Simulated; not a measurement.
# F8H6K2, r2SCAN: a self-consistent calculation at fixed positions

Program: an electronic-structure code (development build), plane waves with its own PAW datasets. The cell is a crystal's, with a point defect. It was generated, and needn't be a real material.

## Input

Lengths are in Å, energies in eV and positions fractional. Keys for the starting density, mixing and convergence are left out.

```yaml
crystal:
  lattice:
    - [3.634109, 2.104695, 3.800116]
    - [-3.828045, 2.14801, 3.960024]
    - [-0.059456, -4.340845, 3.928241]
  atoms:
    - { symbol: F, position: [0.570685, 0.930308, 0.246368] }
    - { symbol: F, position: [0.248062, 0.572257, 0.923077] }
    - { symbol: F, position: [0.926898, 0.248287, 0.571017] }
    - { symbol: F, position: [0.425774, 0.070827, 0.753641] }
    - { symbol: H, position: [0.746724, 0.422293, 0.067975] }
    - { symbol: F, position: [0.069949, 0.750112, 0.426144] }
    - { symbol: H, position: [0.454622, 0.044236, 0.251689] }
    - { symbol: H, position: [0.252622, 0.452754, 0.042032] }
    - { symbol: H, position: [0.043483, 0.249951, 0.456538] }
    - { symbol: H, position: [0.544666, 0.956938, 0.744176] }
    - { symbol: H, position: [0.753522, 0.546172, 0.950953] }
    - { symbol: F, position: [0.952069, 0.746567, 0.543207] }
    - { symbol: F, position: [0.249931, 0.244459, 0.249771] }
    - { symbol: F, position: [0.746651, 0.751669, 0.747588] }
    - { symbol: K, position: [0.000846, 0.994796, 0.999021] }
    - { symbol: K, position: [0.496701, 0.498456, 0.500117] }
kpoints:
  mp_grid: { grid: [3, 3, 3], shift: [0.5, 0.0, 0.5] }
magnetization:
  spin_polarized: false
scf:
  occupations: { method: fermi_dirac }
  lower_state_search: "off"
hamiltonian:
  pseudopotentials: { kind: paw }
  xc: r2scan
total_charge: -1
basis:
  ecutwfc: 500
```

## Result

- Free energy: -9629.3902 eV per cell, -601.8369 eV per atom (its zero depends on the PAW datasets)
- Energy extrapolated to zero smearing: -9629.3593 eV per cell
- Valence electrons: 81
- k-points at the start of the run: 14
- Spin: not polarised

Electrons near each atom are the smooth valence density's integral over a sphere (radii in Å: F 0.96, H 0.66, K 1.40). The spheres may overlap, only waves up to 11 Å⁻¹ are summed, and the values aren't ionic charges.

| Atom | Electrons |
|---|---|
| F 1 | 6.94 |
| F 2 | 6.91 |
| F 3 | 6.94 |
| F 4 | 6.93 |
| H 5 | 0.73 |
| F 6 | 9.37 |
| H 7 | 1.46 |
| H 8 | 1.30 |
| H 9 | 1.46 |
| H 10 | 1.41 |
| H 11 | 0.66 |
| F 12 | 9.52 |
| F 13 | 6.77 |
| F 14 | 6.91 |
| K 15 | 7.87 |
| K 16 | 7.86 |

Long-wave Fourier components of the smooth valence density, as its integral over the cell times exp(-iG·r), in electrons:

| h k l | d, Å | Re | Im |
|---|---|---|---|
| 0 1 0 | 5.749 | 5.35 | 8.11 |
| 0 0 1 | 5.694 | -10.1 | 4.31 |
| 1 0 0 | 5.526 | 5.12 | -3.89 |
| 0 1 1 | 4.422 | 0.59 | -5.19 |
| 1 1 0 | 4.301 | -7.56 | 9.69 |
| 1 0 1 | 4.279 | -10.9 | -5.04 |
| 1 1 1 | 3.893 | -0.06 | -0.07 |
| 0 1 -1 | 3.752 | 10.9 | -0.14 |
| 1 -1 0 | 3.728 | 9.51 | -0.59 |
| 1 0 -1 | 3.713 | 3.63 | -7.41 |
| 1 -1 -1 | 3.134 | -2.46 | 8.07 |
| 1 -1 1 | 3.104 | 2.95 | 7.31 |
| 1 1 -1 | 3.104 | -1.17 | -1.00 |
| 0 2 0 | 2.874 | -5.06 | -3.95 |

This state isn't known to be the ground state.
